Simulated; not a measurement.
# Pt7Hg4Se12, r2SCAN: a self-consistent calculation at fixed positions

Program: an electronic-structure code (development build), plane waves with its own PAW datasets. The cell is a crystal's, with a point defect. It was generated, and needn't be a real material.

## Input

Lengths are in Å, energies in eV and positions fractional. Keys for the starting density, mixing and convergence are left out.

```yaml
crystal:
  lattice:
    - [7.439571, -0.012228, -0.003485]
    - [-0.012228, 7.412277, -0.017809]
    - [-0.005023, -0.02567, 10.682888]
  atoms:
    - { symbol: Pt, position: [0.996231, 0.008035, 0.002473] }
    - { symbol: Pt, position: [0.999209, 0.001836, 0.497561] }
    - { symbol: Pt, position: [0.498197, 0.005937, 0.002432] }
    - { symbol: Pt, position: [0.493115, 0.003963, 0.492677] }
    - { symbol: Pt, position: [0.006348, 0.502525, 0.498625] }
    - { symbol: Pt, position: [0.500338, 0.510847, 0.999184] }
    - { symbol: Pt, position: [0.49733, 0.499967, 0.502988] }
    - { symbol: Hg, position: [0.332149, 0.66963, 0.173833] }
    - { symbol: Hg, position: [0.338817, 0.659767, 0.676726] }
    - { symbol: Hg, position: [0.670024, 0.338012, 0.320639] }
    - { symbol: Hg, position: [0.667421, 0.332987, 0.82371] }
    - { symbol: Se, position: [0.819345, 0.182919, 0.12295] }
    - { symbol: Se, position: [0.817694, 0.172992, 0.627866] }
    - { symbol: Se, position: [0.817577, 0.638126, 0.127823] }
    - { symbol: Se, position: [0.817607, 0.644342, 0.62382] }
    - { symbol: Se, position: [0.36117, 0.174215, 0.12215] }
    - { symbol: Se, position: [0.358417, 0.182858, 0.623157] }
    - { symbol: Se, position: [0.185533, 0.825047, 0.37225] }
    - { symbol: Se, position: [0.174326, 0.824554, 0.873804] }
    - { symbol: Se, position: [0.647567, 0.820825, 0.378051] }
    - { symbol: Se, position: [0.641106, 0.820645, 0.875128] }
    - { symbol: Se, position: [0.1806, 0.353814, 0.374439] }
    - { symbol: Se, position: [0.186424, 0.357501, 0.870288] }
kpoints:
  mp_grid: { grid: [3, 3, 2], shift: [0.0, 0.5, 0.0] }
magnetization:
  spin_polarized: false
scf:
  occupations: { method: fermi_dirac }
  lower_state_search: "off"
hamiltonian:
  pseudopotentials: { kind: paw }
  xc: r2scan
basis:
  ecutwfc: 500
```

## Result

- Free energy: -208794.3146 eV per cell, -9078.0137 eV per atom (its zero depends on the PAW datasets)
- Energy extrapolated to zero smearing: -208794.0204 eV per cell
- Valence electrons: 398
- k-points at the start of the run: 10
- Spin: not polarised

Electrons near each atom are the smooth valence density's integral over a sphere (radii in Å: Pt 1.40, Hg 1.40, Se 1.40). The spheres may overlap, only waves up to 11 Å⁻¹ are summed, and the values aren't ionic charges.

| Atom | Electrons |
|---|---|
| Pt 1 | 16.93 |
| Pt 2 | 16.92 |
| Pt 3 | 17.42 |
| Pt 4 | 17.31 |
| Pt 5 | 17.27 |
| Pt 6 | 16.77 |
| Pt 7 | 16.81 |
| Hg 8 | 18.58 |
| Hg 9 | 18.58 |
| Hg 10 | 18.55 |
| Hg 11 | 18.54 |
| Se 12 | 15.04 |
| Se 13 | 14.98 |
| Se 14 | 14.61 |
| Se 15 | 15.08 |
| Se 16 | 15.38 |
| Se 17 | 15.14 |
| Se 18 | 14.98 |
| Se 19 | 14.92 |
| Se 20 | 15.14 |
| Se 21 | 15.09 |
| Se 22 | 15.16 |
| Se 23 | 14.60 |

Long-wave Fourier components of the smooth valence density, as the integral over the cell of the density times exp(-iG·r), in electrons:

| h k l | d, Å | Re | Im |
|---|---|---|---|
| 0 0 1 | 10.683 | -16.8 | -0.80 |
| 1 0 0 | 7.439 | -40.9 | -0.28 |
| 0 1 0 | 7.412 | -6.07 | -1.14 |
| 1 0 -1 | 6.108 | -16.1 | 2.34 |
| 0 1 -1 | 6.104 | 15.2 | 1.35 |
| 1 0 1 | 6.102 | -15.6 | 0.61 |
| 0 1 1 | 6.076 | 16.6 | -2.09 |
| 0 0 2 | 5.341 | 64.5 | 0.13 |
| 1 -1 0 | 5.260 | -3.00 | 0.45 |
| 1 1 0 | 5.242 | 30.3 | -1.26 |
| 1 -1 1 | 4.724 | 9.29 | 3.67 |
| 1 1 -1 | 4.714 | 19.5 | -3.14 |
| 1 -1 -1 | 4.713 | 14.1 | -3.57 |
| 1 1 1 | 4.699 | 12.7 | -0.93 |

This state isn't known to be the ground state.
